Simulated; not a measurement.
# C2NH5, a composed functional: a self-consistent calculation at fixed positions

Program: an electronic-structure code (development build), plane waves with its own PAW datasets. The system is an isolated atom, molecule or cluster in a periodic box.

## Input

Lengths are in Å, energies in eV and positions fractional. Keys for the starting density, mixing and convergence are left out.

```yaml
crystal:
  lattice:
    - [10.21256, 0.0, 0.0]
    - [0.0, 10.078544, 0.0]
    - [0.0, 0.0, 10.627161]
  atoms:
    - { symbol: C, position: [0.487599094, 0.557082854, 0.465724657] }
    - { symbol: C, position: [0.547950275, 0.566712617, 0.568416818] }
    - { symbol: "N", position: [0.380338466, 0.459277776, 0.451490193] }
    - { symbol: H, position: [0.516666411, 0.6179686, 0.381857874] }
    - { symbol: H, position: [0.630947403, 0.626040046, 0.579056315] }
    - { symbol: H, position: [0.523052187, 0.511325791, 0.645345352] }
    - { symbol: H, position: [0.369052597, 0.449343383, 0.354654648] }
    - { symbol: H, position: [0.419867143, 0.373959954, 0.482681674] }
kpoints:
  mp_grid: { grid: [1, 1, 1], shift: [0, 0, 0] }
magnetization:
  spin_polarized: false
scf:
  occupations: { method: fixed }
hamiltonian:
  pseudopotentials: { kind: paw }
  xc:
    exchange: hjs_pbesol
    correlation: pbesol
    exx: { coeff: 0.261, omega: 0.238 }
basis:
  ecutwfc: 420
```

## Result

- Free energy: -954.7617 eV per cell, -119.3452 eV per atom (its zero depends on the PAW datasets)
- Valence electrons: 18
- k-points at the start of the run: 1
- Spin: not polarised

Electrons near each atom are the smooth valence density's integral over a sphere (radii in Å: C 1.06, N 1.02, H 0.66). The spheres may overlap, only waves up to 11 Å⁻¹ are summed, and the values aren't ionic charges.

| Atom | Electrons |
|---|---|
| C 1 | 4.77 |
| C 2 | 4.91 |
| N 3 | 5.43 |
| H 4 | 0.83 |
| H 5 | 0.93 |
| H 6 | 0.96 |
| H 7 | 0.93 |
| H 8 | 0.99 |

Long-wave Fourier components of the smooth valence density, as its integral over the cell times exp(-iG·r), in electrons:

| h k l | d, Å | Re | Im |
|---|---|---|---|
| 0 0 1 | 10.627 | -15.6 | -0.86 |
| 1 0 0 | 10.213 | -14.9 | -2.74 |
| 0 1 0 | 10.079 | -15.7 | 2.16 |
| 1 0 1 | 7.364 | 10.6 | 2.97 |
| 1 0 -1 | 7.364 | 15.3 | 2.09 |
| 0 1 1 | 7.313 | 12.6 | -0.98 |
| 0 1 -1 | 7.313 | 14.6 | -2.59 |
| 1 1 0 | 7.173 | 10.8 | 0.39 |
| 1 -1 0 | 7.173 | 15.1 | 4.95 |
| 1 1 1 | 5.946 | -6.65 | -0.88 |
| 1 1 -1 | 5.946 | -12.1 | -0.20 |
| 1 -1 1 | 5.946 | -11.7 | -4.77 |
| 1 -1 -1 | 5.946 | -14.5 | -3.94 |
| 0 0 2 | 5.314 | 10.0 | 1.59 |

This state isn't known to be the ground state.
